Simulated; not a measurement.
# RbGdS2, a composed functional: a self-consistent calculation at fixed positions

Program: an electronic-structure code (development build), plane waves with its own PAW datasets. The cell is a known structure type with other elements put in, then strained and with its atoms displaced. It was generated, and needn't be a real material.

## Input

Lengths are in Å, energies in eV and positions fractional. Keys for the starting density, mixing and convergence are left out.

```yaml
crystal:
  lattice:
    - [2.103057, 3.619415, -0.001912]
    - [-2.119866, 3.629119, 0.005476]
    - [-2.128641, 1.216942, 8.177268]
  atoms:
    - { symbol: Rb, position: [0.983154, 0.012917, 0.98257] }
    - { symbol: Gd, position: [0.506339, 0.002812, 0.512636] }
    - { symbol: S, position: [0.240912, 0.543449, 0.701575] }
    - { symbol: S, position: [0.730866, 0.468316, 0.299321] }
kpoints:
  mp_grid: { grid: [5, 5, 3], shift: [0.5, 0.5, 0.5] }
magnetization:
  spin_polarized: false
scf:
  occupations: { method: cold, width: 0.1716 }
  lower_state_search: "off"
hamiltonian:
  pseudopotentials: { kind: paw }
  xc: { exchange: { pbe: 0.23, rpbe: 0.77 }, correlation: lda }
basis:
  ecutwfc: 420
```

## Result

- Free energy: -14572.7115 eV per cell, -3643.1779 eV per atom (its zero depends on the PAW datasets)
- Energy extrapolated to zero smearing: -14572.7351 eV per cell
- Valence electrons: 39
- k-points at the start of the run: 38
- Spin: not polarised

Electrons near each atom are the smooth valence density's integral over a sphere (radii in Å: Rb 1.40, Gd 1.40, S 1.32). The spheres may overlap, only waves up to 11 Å⁻¹ are summed, and the values aren't ionic charges.

| Atom | Electrons |
|---|---|
| Rb 1 | 7.48 |
| Gd 2 | 15.68 |
| S 3 | 5.39 |
| S 4 | 5.30 |

Long-wave Fourier components of the smooth valence density, as its integral over the cell times exp(-iG·r), in electrons:

| h k l | d, Å | Re | Im |
|---|---|---|---|
| 0 0 1 | 8.173 | -11.8 | 2.13 |
| 0 0 2 | 4.087 | 11.6 | -0.78 |
| 0 1 1 | 3.618 | -6.32 | 1.26 |
| 1 0 0 | 3.601 | -7.11 | 0.97 |
| 1 1 0 | 3.585 | -4.93 | 0.94 |
| 0 1 0 | 3.500 | 10.1 | -0.37 |
| 1 0 -1 | 3.493 | 10.3 | -0.15 |
| 1 1 1 | 3.477 | 9.73 | -1.28 |
| 0 1 2 | 3.145 | 20.7 | -1.55 |
| 1 0 1 | 3.127 | 20.8 | 0.13 |
| 1 1 -1 | 3.118 | 20.1 | 0.13 |
| 1 0 -2 | 2.927 | -3.10 | -1.36 |
| 0 1 -1 | 2.926 | -3.62 | -1.47 |
| 1 1 2 | 2.916 | -4.36 | 3.26 |

This state isn't known to be the ground state.
